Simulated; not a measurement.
# Er4Cu4S8, PBE: a self-consistent calculation at fixed positions

Program: an electronic-structure code (development build), plane waves with its own PAW datasets. The cell is disordered. It was generated, and needn't be a real material.

## Input

Lengths are in Å, energies in eV and positions fractional. Keys for the starting density, mixing and convergence are left out.

```yaml
crystal:
  lattice:
    - [7.329658, -0.088727, 0.866231]
    - [0.623249, 6.901719, -0.323349]
    - [-0.09808, 0.256169, 6.760077]
  atoms:
    - { symbol: Er, position: [0.877961, 0.755947, 0.045221] }
    - { symbol: Er, position: [0.736919, 0.61218, 0.598047] }
    - { symbol: Er, position: [0.275258, 0.725695, 0.726682] }
    - { symbol: Er, position: [0.893881, 0.286095, 0.208471] }
    - { symbol: Cu, position: [0.550158, 0.971262, 0.90202] }
    - { symbol: Cu, position: [0.21404, 0.981713, 0.111422] }
    - { symbol: Cu, position: [0.491585, 0.360758, 0.373812] }
    - { symbol: Cu, position: [0.473215, 0.702878, 0.186433] }
    - { symbol: S, position: [0.694304, 0.008418, 0.452822] }
    - { symbol: S, position: [0.151118, 0.463678, 0.440752] }
    - { symbol: S, position: [0.47273, 0.320884, 0.000724] }
    - { symbol: S, position: [0.049232, 0.800464, 0.406038] }
    - { symbol: S, position: [0.204708, 0.515963, 0.094116] }
    - { symbol: S, position: [0.76271, 0.242717, 0.8181] }
    - { symbol: S, position: [0.394619, 0.104972, 0.613887] }
    - { symbol: S, position: [0.091098, 0.116735, 0.526113] }
kpoints:
  mp_grid: { grid: [3, 3, 3], shift: [0.5, 0.5, 0.0] }
magnetization:
  spin_polarized: false
scf:
  occupations: { method: fermi_dirac, width: 0.0462 }
  lower_state_search: "off"
hamiltonian:
  pseudopotentials: { kind: paw }
  xc: pbe
basis:
  ecutwfc: 420
```

## Result

- Free energy: -82062.6464 eV per cell, -5128.9154 eV per atom (its zero depends on the PAW datasets)
- Energy extrapolated to zero smearing: -82062.2331 eV per cell
- Valence electrons: 212
- k-points at the start of the run: 14
- Spin: not polarised

Electrons near each atom are the smooth valence density's integral over a sphere (radii in Å: Er 1.40, Cu 1.40, S 1.32). The spheres may overlap, only waves up to 11 Å⁻¹ are summed, and the values aren't ionic charges.

| Atom | Electrons |
|---|---|
| Er 1 | 19.96 |
| Er 2 | 19.94 |
| Er 3 | 19.96 |
| Er 4 | 19.97 |
| Cu 5 | 18.38 |
| Cu 6 | 18.21 |
| Cu 7 | 18.33 |
| Cu 8 | 18.20 |
| S 9 | 5.18 |
| S 10 | 5.33 |
| S 11 | 5.23 |
| S 12 | 5.32 |
| S 13 | 5.40 |
| S 14 | 5.22 |
| S 15 | 5.25 |
| S 16 | 5.21 |

Long-wave Fourier components of the smooth valence density, as the integral over the cell of the density times exp(-iG·r), in electrons:

| h k l | d, Å | Re | Im |
|---|---|---|---|
| 1 0 0 | 7.323 | -20.3 | 2.97 |
| 0 1 0 | 6.918 | -0.62 | 29.3 |
| 0 0 1 | 6.729 | 16.5 | -24.3 |
| 1 0 1 | 5.232 | 4.30 | -14.4 |
| 1 1 0 | 5.223 | 9.56 | -18.5 |
| 0 1 -1 | 4.867 | 54.1 | 8.26 |
| 1 -1 0 | 4.855 | -8.50 | -11.5 |
| 0 1 1 | 4.782 | 8.05 | 26.2 |
| 1 0 -1 | 4.718 | 4.68 | 6.25 |
| 1 1 1 | 4.253 | -22.6 | -20.8 |
| 1 -1 1 | 4.098 | -13.0 | -12.9 |
| 1 1 -1 | 4.011 | 1.38 | 14.0 |
| 1 -1 -1 | 3.794 | -20.7 | 27.8 |
| 2 0 0 | 3.661 | 0.27 | 17.5 |

This state isn't known to be the ground state. Spin polarisation was switched off, and a magnetic state may lie much lower.
